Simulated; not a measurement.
# Ir3V, r2SCAN: a self-consistent calculation at fixed positions

Program: an electronic-structure code (development build), plane waves with its own PAW datasets. The cell is a known structure type with other elements put in, at an estimated volume. It was generated, and needn't be a real material.

## Input

Lengths are in Å, energies in eV and positions fractional. Keys for the starting density, mixing and convergence are left out.

```yaml
crystal:
  lattice:
    - [0.0, 3.782479, 0.0]
    - [3.782479, 0.0, 0.0]
    - [1.891239, 1.891239, -3.811484]
  atoms:
    - { symbol: Ir, position: [0.5, 0.5, 0.0] }
    - { symbol: Ir, position: [0.75, 0.25, 0.5] }
    - { symbol: Ir, position: [0.25, 0.75, 0.5] }
    - { symbol: V, position: [0.0, 0.0, 0.0] }
kpoints:
  mp_grid: { grid: [5, 5, 5], shift: [0.0, 0.0, 0.0] }
magnetization:
  spin_polarized: false
scf:
  occupations: { method: fermi_dirac, width: 0.0115 }
  lower_state_search: "off"
hamiltonian:
  pseudopotentials: { kind: paw }
  xc: r2scan
basis:
  ecutwfc: 500
```

## Result

- Free energy: -38764.9287 eV per cell, -9691.2322 eV per atom (its zero depends on the PAW datasets)
- Energy extrapolated to zero smearing: -38764.9272 eV per cell
- Valence electrons: 64
- k-points at the start of the run: 18
- Spin: not polarised

Electrons near each atom are the smooth valence density's integral over a sphere (radii in Å: Ir 1.40, V 1.40). The spheres may overlap, only waves up to 11 Å⁻¹ are summed, and the values aren't ionic charges.

| Atom | Electrons |
|---|---|
| Ir 1 | 16.30 |
| Ir 2 | 16.33 |
| Ir 3 | 16.33 |
| V 4 | 12.57 |

Long-wave Fourier components of the smooth valence density, as its integral over the cell times exp(-iG·r), in electrons:

| h k l | d, Å | Re | Im |
|---|---|---|---|
| 0 0 1 | 3.812 | -2.42 | 0.00 |
| 0 1 0 | 3.388 | -2.03 | 0.00 |
| 0 1 1 | 3.388 | -2.03 | 0.00 |
| 1 0 0 | 3.388 | -2.03 | 0.00 |
| 1 0 1 | 3.388 | -2.03 | 0.00 |
| 1 1 1 | 2.675 | -1.18 | 0.00 |
| 1 -1 0 | 2.675 | -1.18 | 0.00 |
| 1 1 0 | 2.189 | 26.1 | 0.00 |
| 1 1 2 | 2.189 | 26.1 | 0.00 |
| 1 -1 1 | 2.189 | 26.1 | 0.00 |
| 1 -1 -1 | 2.189 | 26.1 | 0.00 |
| 0 1 -1 | 2.109 | -0.27 | 0.00 |
| 1 0 -1 | 2.109 | -0.27 | 0.00 |
| 0 1 2 | 2.109 | -0.27 | 0.00 |

This state isn't known to be the ground state.
